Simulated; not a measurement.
# Er3Ge2NiAl3, PBE: a self-consistent calculation at fixed positions

Program: an electronic-structure code (development build), plane waves with its own PAW datasets. The cell is disordered. It was generated, and needn't be a real material.

## Input

Lengths are in Å, energies in eV and positions fractional. Keys for the starting density, mixing and convergence are left out.

```yaml
crystal:
  lattice:
    - [5.07558, 0.932492, 0.669084]
    - [0.523937, 6.654019, -0.181127]
    - [0.536305, 0.877544, 5.526239]
  atoms:
    - { symbol: Er, position: [0.575077, 0.6716, 0.521668] }
    - { symbol: Er, position: [0.09862, 0.78491, 0.188473] }
    - { symbol: Er, position: [0.047961, 0.014272, 0.663991] }
    - { symbol: Ge, position: [0.657887, 0.334489, 0.843074] }
    - { symbol: Ge, position: [0.861755, 0.248595, 0.194163] }
    - { symbol: Ni, position: [0.093748, 0.557065, 0.784083] }
    - { symbol: Al, position: [0.531424, 0.158389, 0.552843] }
    - { symbol: Al, position: [0.644382, 0.633946, 0.023305] }
    - { symbol: Al, position: [0.471837, 0.041774, 0.006672] }
kpoints:
  mp_grid: { grid: [4, 3, 4], shift: [0.5, 0.0, 0.0] }
magnetization:
  spin_polarized: false
scf:
  occupations: { method: fermi_dirac }
  lower_state_search: "off"
hamiltonian:
  pseudopotentials: { kind: paw }
  xc: pbe
basis:
  ecutwfc: 420
```

## Result

- Free energy: -52299.1026 eV per cell, -5811.0114 eV per atom (its zero depends on the PAW datasets)
- Energy extrapolated to zero smearing: -52298.3348 eV per cell
- Valence electrons: 121
- k-points at the start of the run: 24
- Spin: not polarised

Electrons near each atom are the smooth valence density's integral over a sphere (radii in Å: Er 1.40, Ge 1.40, Ni 1.38, Al 1.40). The spheres may overlap, only waves up to 11 Å⁻¹ are summed, and the values aren't ionic charges.

| Atom | Electrons |
|---|---|
| Er 1 | 20.19 |
| Er 2 | 20.16 |
| Er 3 | 20.23 |
| Ge 4 | 13.46 |
| Ge 5 | 13.03 |
| Ni 6 | 17.41 |
| Al 7 | 2.32 |
| Al 8 | 2.49 |
| Al 9 | 2.19 |

Long-wave Fourier components of the smooth valence density, as its integral over the cell times exp(-iG·r), in electrons:

| h k l | d, Å | Re | Im |
|---|---|---|---|
| 0 1 0 | 6.442 | -5.71 | 16.4 |
| 0 0 1 | 5.429 | -4.95 | 16.4 |
| 1 0 0 | 4.910 | 26.3 | 3.71 |
| 1 1 0 | 4.419 | 39.0 | -6.73 |
| 0 1 1 | 4.323 | 1.82 | -23.0 |
| 1 0 1 | 4.127 | 15.6 | -2.64 |
| 0 1 -1 | 3.999 | -13.1 | -5.69 |
| 1 1 1 | 3.954 | 1.08 | 17.0 |
| 1 -1 0 | 3.537 | -4.93 | -9.29 |
| 1 0 -1 | 3.296 | 9.42 | -1.74 |
| 0 2 0 | 3.221 | -11.4 | -11.2 |
| 1 -1 1 | 3.136 | -29.9 | -4.56 |
| 1 1 -1 | 3.067 | 4.29 | 25.8 |
| 1 2 0 | 3.027 | 11.7 | -15.3 |

This state isn't known to be the ground state.
